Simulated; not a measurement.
# CCo3Te2, a composed functional +U: a self-consistent calculation at fixed positions

Program: an electronic-structure code (development build), plane waves with its own PAW datasets. The cell is a known structure type with other elements put in, at an estimated volume. It was generated, and needn't be a real material.

## Input

Lengths are in Å, energies in eV and positions fractional. Keys for the starting density, mixing and convergence are left out.

```yaml
crystal:
  lattice:
    - [2.882401, 4.992464, 0.0]
    - [-2.882401, 4.992464, 0.0]
    - [0.0, 0.0, 3.607299]
  atoms:
    - { symbol: C, position: [0.0, 0.0, 0.0] }
    - { symbol: Co, position: [0.5, 0.5, 0.5] }
    - { symbol: Co, position: [0.5, 0.0, 0.5] }
    - { symbol: Co, position: [0.0, 0.5, 0.5] }
    - { symbol: Te, position: [0.3333, 0.3334, 0.0] }
    - { symbol: Te, position: [0.6666, 0.6667, 0.0] }
kpoints:
  mp_grid: { grid: [4, 4, 5], shift: [0.0, 0.0, 0.5] }
magnetization:
  spin_polarized: false
scf:
  occupations: { method: methfessel_paxton, width: 0.0322 }
  lower_state_search: "off"
hamiltonian:
  pseudopotentials: { kind: paw }
  xc: { exchange: { rpw86: 0.4, b88: 0.6 }, correlation: lda }
  hubbard:
    projectors: all-electron-ortho-atomic
    sites: [{ species: Co, l: d, u_eff: 4.77 }]
basis:
  ecutwfc: 420
```

## Result

- Free energy: -29895.2052 eV per cell, -4982.5342 eV per atom (its zero depends on the PAW datasets)
- Energy extrapolated to zero smearing: -29895.2049 eV per cell
- Valence electrons: 87
- k-points at the start of the run: 21
- Spin: not polarised

Electrons near each atom are the smooth valence density's integral over a sphere (radii in Å: C 1.06, Co 1.39, Te 1.40). The spheres may overlap, only waves up to 11 Å⁻¹ are summed, and the values aren't ionic charges.

| Atom | Electrons |
|---|---|
| C 1 | 2.98 |
| Co 2 | 16.96 |
| Co 3 | 16.96 |
| Co 4 | 16.96 |
| Te 5 | 14.48 |
| Te 6 | 14.48 |

Eigenvalues of the Hubbard occupation matrices (for one spin):

- Co 2 3d: 0.55 0.79 0.89 0.95 0.96
- Co 3 3d: 0.55 0.79 0.89 0.95 0.96
- Co 4 3d: 0.55 0.79 0.89 0.95 0.96

Long-wave Fourier components of the smooth valence density, as its integral over the cell times exp(-iG·r), in electrons:

| h k l | d, Å | Re | Im |
|---|---|---|---|
| 1 0 0 | 4.992 | -24.7 | 0.00 |
| 0 1 0 | 4.992 | -24.7 | 0.00 |
| 1 1 0 | 4.992 | -24.7 | 0.00 |
| 0 0 1 | 3.607 | -17.3 | 0.00 |
| 1 0 1 | 2.924 | 5.46 | 0.00 |
| 1 0 -1 | 2.924 | 5.46 | 0.00 |
| 0 1 1 | 2.924 | 5.46 | 0.00 |
| 0 1 -1 | 2.924 | 5.46 | 0.00 |
| 1 1 1 | 2.924 | 5.46 | 0.00 |
| 1 1 -1 | 2.924 | 5.46 | 0.00 |
| 1 -1 0 | 2.882 | 7.73 | 0.01 |
| 2 1 0 | 2.882 | 7.73 | 0.01 |
| 1 2 0 | 2.882 | 7.73 | -0.01 |
| 2 0 0 | 2.496 | 28.2 | -0.01 |

This state isn't known to be the ground state.
